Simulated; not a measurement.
# PbDyRu, PBE: a self-consistent calculation at fixed positions

Program: an electronic-structure code (development build), plane waves with its own PAW datasets. The cell is disordered. It was generated, and needn't be a real material.

## Input

Lengths are in Å, energies in eV and positions fractional. Keys for the starting density, mixing and convergence are left out.

```yaml
crystal:
  lattice:
    - [3.30317, -0.248834, -0.536511]
    - [-0.32373, 4.455737, 0.232871]
    - [0.282874, -0.20997, 4.863435]
  atoms:
    - { symbol: Pb, position: [0.491295, 0.433841, 0.676466] }
    - { symbol: Dy, position: [0.226466, 0.895684, 0.988299] }
    - { symbol: Ru, position: [0.882402, 0.351928, 0.258369] }
kpoints:
  mp_grid: { grid: [6, 4, 4], shift: [0.5, 0.5, 0.5] }
magnetization:
  spin_polarized: false
scf:
  occupations: { method: fermi_dirac }
  lower_state_search: "off"
hamiltonian:
  pseudopotentials: { kind: paw }
  xc: pbe
basis:
  ecutwfc: 420
```

## Result

- Free energy: -28385.8542 eV per cell, -9461.9514 eV per atom (its zero depends on the PAW datasets)
- Energy extrapolated to zero smearing: -28385.4807 eV per cell
- Valence electrons: 50
- k-points at the start of the run: 48
- Spin: not polarised

Electrons near each atom are the smooth valence density's integral over a sphere (radii in Å: Pb 1.40, Dy 1.40, Ru 1.40). The spheres may overlap, only waves up to 11 Å⁻¹ are summed, and the values aren't ionic charges.

| Atom | Electrons |
|---|---|
| Pb 1 | 12.30 |
| Dy 2 | 18.05 |
| Ru 3 | 15.08 |

Long-wave Fourier components of the smooth valence density, as its integral over the cell times exp(-iG·r), in electrons:

| h k l | d, Å | Re | Im |
|---|---|---|---|
| 0 0 1 | 4.852 | 10.8 | -2.32 |
| 0 1 0 | 4.420 | -4.40 | -4.63 |
| 1 0 0 | 3.300 | 1.54 | -6.69 |
| 0 1 -1 | 3.285 | 20.3 | 9.77 |
| 0 1 1 | 3.251 | 8.16 | 10.3 |
| 1 0 -1 | 2.864 | -2.90 | 0.85 |
| 1 -1 0 | 2.864 | -8.38 | -11.4 |
| 1 0 1 | 2.610 | 11.0 | -23.2 |
| 1 -1 -1 | 2.557 | -11.8 | -21.7 |
| 1 1 0 | 2.469 | 13.8 | -12.6 |
| 0 0 2 | 2.426 | -0.44 | -2.17 |
| 1 -1 1 | 2.384 | -3.18 | 3.34 |
| 1 1 -1 | 2.275 | 13.7 | -11.7 |
| 0 2 0 | 2.210 | 3.95 | 19.4 |

This state isn't known to be the ground state.
